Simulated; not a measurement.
# Nd4Au2P4O2, PBE: a self-consistent calculation at fixed positions

Program: an electronic-structure code (development build), plane waves with its own PAW datasets. The cell is strained, with displaced atoms. It was generated, and needn't be a real material.

## Input

Lengths are in Å, energies in eV and positions fractional. Keys for the starting density, mixing and convergence are left out.

```yaml
crystal:
  lattice:
    - [0.013893, 4.182524, 0.050256]
    - [7.496199, -2.066473, 0.071075]
    - [-1.084564, 1.998884, -7.405035]
  atoms:
    - { symbol: Nd, position: [0.182015, 0.948825, 0.696019] }
    - { symbol: Nd, position: [0.86132, 0.062087, 0.290896] }
    - { symbol: Nd, position: [0.128095, 0.602991, 0.263577] }
    - { symbol: Nd, position: [0.773591, 0.394943, 0.747506] }
    - { symbol: Au, position: [0.396722, 0.707023, 0.907958] }
    - { symbol: Au, position: [0.640345, 0.313512, 0.103837] }
    - { symbol: P, position: [0.185176, 0.262476, 0.957616] }
    - { symbol: P, position: [0.860159, 0.699157, 0.996656] }
    - { symbol: P, position: [0.501842, 0.600847, 0.560301] }
    - { symbol: P, position: [0.393867, 0.295811, 0.472114] }
    - { symbol: O, position: [0.30376, 0.937178, 0.355508] }
    - { symbol: O, position: [0.706155, 0.06334, 0.667314] }
kpoints:
  mp_grid: { grid: [5, 3, 3], shift: [0.0, 0.0, 0.5] }
magnetization:
  spin_polarized: false
scf:
  occupations: { method: fermi_dirac }
  lower_state_search: "off"
hamiltonian:
  pseudopotentials: { kind: paw }
  xc: pbe
basis:
  ecutwfc: 420
```

## Result

- Free energy: -59786.5874 eV per cell, -4982.2156 eV per atom (its zero depends on the PAW datasets)
- Energy extrapolated to zero smearing: -59785.4647 eV per cell
- Valence electrons: 126
- k-points at the start of the run: 23
- Spin: not polarised

Electrons near each atom are the smooth valence density's integral over a sphere (radii in Å: Nd 1.40, Au 1.40, P 1.39, O 0.95). The spheres may overlap, only waves up to 11 Å⁻¹ are summed, and the values aren't ionic charges.

| Atom | Electrons |
|---|---|
| Nd 1 | 11.63 |
| Nd 2 | 11.54 |
| Nd 3 | 11.55 |
| Nd 4 | 11.70 |
| Au 5 | 18.32 |
| Au 6 | 18.12 |
| P 7 | 4.88 |
| P 8 | 5.27 |
| P 9 | 4.60 |
| P 10 | 4.58 |
| O 11 | 5.62 |
| O 12 | 5.63 |

Long-wave Fourier components of the smooth valence density, as the integral over the cell of the density times exp(-iG·r), in electrons:

| h k l | d, Å | Re | Im |
|---|---|---|---|
| 0 0 1 | 7.414 | 14.0 | 1.25 |
| 0 1 0 | 7.410 | -3.69 | -2.00 |
| 0 1 -1 | 5.711 | -8.46 | 1.00 |
| 0 1 1 | 4.870 | -24.8 | 2.64 |
| 1 0 0 | 3.953 | -9.02 | 1.49 |
| 1 -1 1 | 3.901 | -5.48 | 3.82 |
| 1 -1 0 | 3.862 | -21.0 | -5.26 |
| 1 0 1 | 3.823 | -7.77 | -2.85 |
| 0 0 2 | 3.707 | -15.4 | 0.42 |
| 0 2 0 | 3.705 | -3.57 | -0.36 |
| 0 1 -2 | 3.547 | 13.0 | 1.14 |
| 0 2 -1 | 3.546 | -18.6 | 1.58 |
| 1 0 -1 | 3.228 | -11.9 | 10.2 |
| 1 1 0 | 3.205 | 33.2 | -4.37 |

This state isn't known to be the ground state. Spin polarisation was switched off, and a magnetic state may lie much lower.
